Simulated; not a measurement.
# Li2GeTeO6, r2SCAN: a self-consistent calculation at fixed positions

Program: an electronic-structure code (development build), plane waves with its own PAW datasets. The cell is disordered. It was generated, and needn't be a real material.

## Input

Lengths are in Å, energies in eV and positions fractional. Keys for the starting density, mixing and convergence are left out.

```yaml
crystal:
  lattice:
    - [4.350608, -0.159006, 0.011431]
    - [-0.575719, 5.205969, -0.109175]
    - [0.219165, 0.169763, 4.770336]
  atoms:
    - { symbol: Li, position: [0.551908, 0.565296, 0.019246] }
    - { symbol: Li, position: [0.117771, 0.291531, 0.733952] }
    - { symbol: Ge, position: [0.586914, 0.008917, 0.382096] }
    - { symbol: Te, position: [0.102309, 0.874227, 0.06979] }
    - { symbol: O, position: [0.169354, 0.535785, 0.351683] }
    - { symbol: O, position: [0.638277, 0.977473, 0.931868] }
    - { symbol: O, position: [0.834627, 0.695738, 0.499616] }
    - { symbol: O, position: [0.52783, 0.430518, 0.450243] }
    - { symbol: O, position: [0.311478, 0.710482, 0.65881] }
    - { symbol: O, position: [0.614726, 0.253354, 0.739222] }
kpoints:
  mp_grid: { grid: [4, 4, 4], shift: [0.0, 0.0, 0.0] }
magnetization:
  spin_polarized: false
scf:
  occupations: { method: fermi_dirac }
  lower_state_search: "off"
hamiltonian:
  pseudopotentials: { kind: paw }
  xc: r2scan
basis:
  ecutwfc: 500
```

## Result

- Free energy: -15100.5716 eV per cell, -1510.0572 eV per atom (its zero depends on the PAW datasets)
- Energy extrapolated to zero smearing: -15100.4983 eV per cell
- Valence electrons: 72
- k-points at the start of the run: 36
- Spin: not polarised

Electrons near each atom are the smooth valence density's integral over a sphere (radii in Å: Li 1.40, Ge 1.40, Te 1.40, O 0.95). The spheres may overlap, only waves up to 11 Å⁻¹ are summed, and the values aren't ionic charges.

| Atom | Electrons |
|---|---|
| Li 1 | 3.04 |
| Li 2 | 2.91 |
| Ge 3 | 12.95 |
| Te 4 | 14.11 |
| O 5 | 5.45 |
| O 6 | 5.62 |
| O 7 | 5.45 |
| O 8 | 5.47 |
| O 9 | 5.51 |
| O 10 | 5.56 |

Long-wave Fourier components of the smooth valence density, as its integral over the cell times exp(-iG·r), in electrons:

| h k l | d, Å | Re | Im |
|---|---|---|---|
| 0 1 0 | 5.182 | 10.2 | 11.8 |
| 0 0 1 | 4.772 | -7.12 | -5.05 |
| 1 0 0 | 4.302 | -9.67 | 1.38 |
| 1 -1 0 | 3.578 | -10.6 | -3.31 |
| 0 1 1 | 3.540 | 16.2 | -1.21 |
| 0 1 -1 | 3.482 | 5.15 | 7.95 |
| 1 0 1 | 3.276 | 9.14 | -8.04 |
| 1 0 -1 | 3.120 | 11.8 | -2.87 |
| 1 1 0 | 3.094 | 3.90 | 16.5 |
| 1 -1 1 | 2.904 | 3.61 | -5.25 |
| 1 -1 -1 | 2.823 | 5.58 | -5.78 |
| 1 1 1 | 2.651 | 14.6 | -0.70 |
| 0 2 0 | 2.591 | 7.66 | 5.03 |
| 1 1 -1 | 2.544 | 5.53 | -9.30 |

This state isn't known to be the ground state.
